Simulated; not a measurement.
# In2Pd4Dy2, PBE +U: a self-consistent calculation at fixed positions

Program: an electronic-structure code (development build), plane waves with its own PAW datasets. The cell is a slab in vacuum. It was generated, and needn't be a real material.

## Input

Lengths are in Å, energies in eV and positions fractional. Keys for the starting density, mixing and convergence are left out.

```yaml
crystal:
  lattice:
    - [4.820541, 0.0, 0.0]
    - [2.408094, -4.179668, 0.0]
    - [0.0, 0.0, 16.442451]
  symmetry: { detect: false, time_reversal: true }
  atoms:
    - { symbol: In, position: [0.030236, 0.082965, 0.034746] }
    - { symbol: In, position: [0.456532, 0.337524, 0.266662] }
    - { symbol: Pd, position: [0.4096, 0.377572, 0.092366] }
    - { symbol: Pd, position: [0.701724, 0.664287, 0.344932] }
    - { symbol: Pd, position: [0.030225, 0.97928, 0.21217] }
    - { symbol: Pd, position: [0.421192, 0.26694, 0.452753] }
    - { symbol: Dy, position: [0.69918, 0.684797, 0.16398] }
    - { symbol: Dy, position: [0.062902, 0.003931, 0.400936] }
kpoints:
  mp_grid: { grid: [4, 4, 1], shift: [0.0, 0.5, 0.0] }
magnetization:
  spin_polarized: false
scf:
  occupations: { method: gaussian, width: 0.0109 }
hamiltonian:
  pseudopotentials: { kind: paw }
  xc: pbe
  hubbard:
    projectors: all-electron-ortho-atomic
    sites:
      - { species: Dy, l: f, u_eff: 5.48 }
      - { species: Pd, l: d, u_eff: 1.71 }
basis:
  ecutwfc: 420
```

## Result

- Free energy: -60286.9803 eV per cell, -7535.8725 eV per atom (its zero depends on the PAW datasets)
- Energy extrapolated to zero smearing: -60286.9802 eV per cell
- Valence electrons: 138
- k-points at the start of the run: 8
- Spin: not polarised

Electrons near each atom are the smooth valence density's integral over a sphere (radii in Å: In 1.40, Pd 1.40, Dy 1.40). The spheres may overlap, only waves up to 11 Å⁻¹ are summed, and the values aren't ionic charges.

| Atom | Electrons |
|---|---|
| In 1 | 11.34 |
| In 2 | 11.55 |
| Pd 3 | 17.27 |
| Pd 4 | 17.27 |
| Pd 5 | 17.39 |
| Pd 6 | 17.20 |
| Dy 7 | 18.08 |
| Dy 8 | 18.02 |

Eigenvalues of the Hubbard occupation matrices (for one spin):

- Pd 3 4d: 0.94 0.94 0.95 0.95 0.95
- Pd 4 4d: 0.94 0.94 0.95 0.95 0.96
- Pd 5 4d: 0.94 0.94 0.94 0.95 0.95
- Pd 6 4d: 0.94 0.95 0.96 0.96 0.97
- Dy 7 4f: 0.00 0.00 0.96 0.98 0.99 0.99 0.99
- Dy 8 4f: 0.00 0.00 0.96 0.99 0.99 0.99 1.00

Long-wave Fourier components of the smooth valence density, as the integral over the cell of the density times exp(-iG·r), in electrons:

| h k l | d, Å | Re | Im |
|---|---|---|---|
| 0 0 1 | 16.442 | -2.67 | -90.4 |
| 0 0 2 | 8.221 | -4.22 | 0.60 |
| 0 0 3 | 5.481 | -7.56 | -32.6 |
| 0 1 0 | 4.180 | 7.43 | -9.19 |
| 1 0 0 | 4.177 | -5.55 | 0.85 |
| 1 1 0 | 4.175 | 14.9 | 2.14 |
| 0 0 4 | 4.111 | -12.5 | 15.6 |
| 0 1 1 | 4.051 | -1.68 | 0.38 |
| 0 1 -1 | 4.051 | -11.7 | 4.74 |
| 1 0 1 | 4.048 | 12.1 | 5.60 |
| 1 0 -1 | 4.048 | -4.84 | -0.61 |
| 1 1 1 | 4.047 | 3.31 | -10.9 |
| 1 1 -1 | 4.047 | 8.88 | 6.33 |
| 0 1 2 | 3.726 | 5.13 | -13.5 |

This state isn't known to be the ground state. Spin polarisation was switched off, and a magnetic state may lie much lower.
